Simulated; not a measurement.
# Tl4Ho4, PBE: a self-consistent calculation at fixed positions

Program: an electronic-structure code (development build), plane waves with its own PAW datasets. The cell is strained, with displaced atoms. It was generated, and needn't be a real material.

## Input

Lengths are in Å, energies in eV and positions fractional. Keys for the starting density, mixing and convergence are left out.

```yaml
crystal:
  lattice:
    - [7.60352, 3.824274, -0.024552]
    - [-0.001429, 7.651406, -0.027281]
    - [-0.005456, -0.013641, 3.818931]
  atoms:
    - { symbol: Tl, position: [0.24345, 0.146933, 0.485003] }
    - { symbol: Tl, position: [0.261042, 0.67378, 0.504785] }
    - { symbol: Tl, position: [0.749229, 0.364271, 0.581254] }
    - { symbol: Tl, position: [0.776314, 0.790012, 0.45918] }
    - { symbol: Ho, position: [0.005762, 0.046548, 0.990355] }
    - { symbol: Ho, position: [0.988477, 0.471006, 0.962894] }
    - { symbol: Ho, position: [0.481863, 0.245643, 0.953147] }
    - { symbol: Ho, position: [0.485372, 0.760727, 0.010868] }
kpoints:
  mp_grid: { grid: [3, 3, 5], shift: [0.5, 0.5, 0.0] }
magnetization:
  spin_polarized: false
scf:
  occupations: { method: fermi_dirac, width: 0.0255 }
  lower_state_search: "off"
hamiltonian:
  pseudopotentials: { kind: paw }
  xc: pbe
basis:
  ecutwfc: 420
```

## Result

- Free energy: -91044.9413 eV per cell, -11380.6177 eV per atom (its zero depends on the PAW datasets)
- Energy extrapolated to zero smearing: -91044.7465 eV per cell
- Valence electrons: 136
- k-points at the start of the run: 23
- Spin: not polarised

Electrons near each atom are the smooth valence density's integral over a sphere (radii in Å: Tl 1.40, Ho 1.40). The spheres may overlap, only waves up to 11 Å⁻¹ are summed, and the values aren't ionic charges.

| Atom | Electrons |
|---|---|
| Tl 1 | 11.51 |
| Tl 2 | 11.39 |
| Tl 3 | 11.47 |
| Tl 4 | 11.39 |
| Ho 5 | 19.00 |
| Ho 6 | 19.06 |
| Ho 7 | 18.91 |
| Ho 8 | 19.00 |

Long-wave Fourier components of the smooth valence density, as its integral over the cell times exp(-iG·r), in electrons:

| h k l | d, Å | Re | Im |
|---|---|---|---|
| 1 0 0 | 7.604 | 1.70 | -3.40 |
| 0 1 0 | 6.836 | -1.74 | -5.46 |
| 1 1 0 | 6.834 | -2.77 | -16.6 |
| 1 -1 0 | 4.227 | 0.35 | 0.03 |
| 2 1 0 | 4.225 | -0.17 | -13.2 |
| 1 2 0 | 3.826 | 28.7 | -1.06 |
| 0 0 1 | 3.819 | 28.2 | 9.54 |
| 2 0 0 | 3.802 | 27.6 | 10.7 |
| 0 2 0 | 3.418 | -18.0 | -4.17 |
| 2 2 0 | 3.417 | 9.00 | -6.82 |
| 1 0 -1 | 3.417 | 1.59 | -1.81 |
| 1 0 1 | 3.409 | -2.84 | -0.48 |
| 1 1 -1 | 3.345 | 0.36 | -8.26 |
| 0 1 -1 | 3.341 | -7.25 | -3.09 |

This state isn't known to be the ground state.
